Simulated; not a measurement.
# Bi8Rh4, PBE: a self-consistent calculation at fixed positions

Program: an electronic-structure code (development build), plane waves with its own PAW datasets. The cell matches entry 2101560 of the Crystallography Open Database, at 1.005 times its volume per atom.

## Input

Lengths are in Å, energies in eV and positions fractional. Keys for the starting density, mixing and convergence are left out.

```yaml
crystal:
  lattice:
    - [6.754414, 0.0, 0.0]
    - [-1.916188, 6.776181, 0.0]
    - [-1.317967, -2.246937, 6.582244]
  atoms:
    - { symbol: Bi, position: [0.24723, 0.68827, 0.00784] }
    - { symbol: Bi, position: [0.75277, 0.31173, 0.99216] }
    - { symbol: Bi, position: [0.23212, 0.16575, 0.95263] }
    - { symbol: Bi, position: [0.76788, 0.83425, 0.04737] }
    - { symbol: Bi, position: [0.27644, 0.06318, 0.48397] }
    - { symbol: Bi, position: [0.72356, 0.93682, 0.51603] }
    - { symbol: Bi, position: [0.25658, 0.54572, 0.46177] }
    - { symbol: Bi, position: [0.74342, 0.45428, 0.53823] }
    - { symbol: Rh, position: [0.45646, 0.90388, 0.78148] }
    - { symbol: Rh, position: [0.54354, 0.09612, 0.21852] }
    - { symbol: Rh, position: [0.45738, 0.46189, 0.78452] }
    - { symbol: Rh, position: [0.54262, 0.53811, 0.21548] }
kpoints:
  mp_grid: { grid: [3, 3, 3], shift: [0.0, 0.5, 0.5] }
magnetization:
  spin_polarized: false
scf:
  occupations: { method: fermi_dirac }
  lower_state_search: "off"
hamiltonian:
  pseudopotentials: { kind: paw }
  xc: pbe
basis:
  ecutwfc: 420
```

## Result

- Free energy: -124786.3174 eV per cell, -10398.8598 eV per atom (its zero depends on the PAW datasets)
- Energy extrapolated to zero smearing: -124786.2598 eV per cell
- Valence electrons: 188
- k-points at the start of the run: 14
- Spin: not polarised

Electrons near each atom are the smooth valence density's integral over a sphere (radii in Å: Bi 1.40, Rh 1.40). The spheres may overlap, only waves up to 11 Å⁻¹ are summed, and the values aren't ionic charges.

| Atom | Electrons |
|---|---|
| Bi 1 | 12.87 |
| Bi 2 | 12.87 |
| Bi 3 | 12.86 |
| Bi 4 | 12.86 |
| Bi 5 | 12.83 |
| Bi 6 | 12.83 |
| Bi 7 | 12.87 |
| Bi 8 | 12.87 |
| Rh 9 | 16.35 |
| Rh 10 | 16.35 |
| Rh 11 | 16.35 |
| Rh 12 | 16.35 |

Long-wave Fourier components of the smooth valence density, as its integral over the cell times exp(-iG·r), in electrons:

| h k l | d, Å | Re | Im |
|---|---|---|---|
| 0 0 1 | 6.582 | 12.3 | 0.00 |
| 0 1 0 | 6.413 | -2.26 | 0.00 |
| 1 0 0 | 6.250 | -60.5 | 0.00 |
| 0 1 -1 | 5.582 | 3.17 | 0.00 |
| 1 -1 0 | 5.494 | 0.79 | 0.00 |
| 1 0 -1 | 5.320 | -16.8 | 0.00 |
| 1 -1 1 | 4.293 | -3.82 | 0.00 |
| 1 -1 -1 | 4.146 | 3.32 | 0.00 |
| 1 1 -1 | 4.045 | -5.00 | 0.00 |
| 1 0 1 | 4.015 | 8.13 | 0.00 |
| 0 1 1 | 3.994 | -0.64 | 0.00 |
| 1 1 0 | 3.872 | 4.17 | 0.00 |
| 0 1 -2 | 3.409 | -1.96 | 0.00 |
| 1 -2 0 | 3.346 | 8.77 | 0.00 |

This state isn't known to be the ground state.
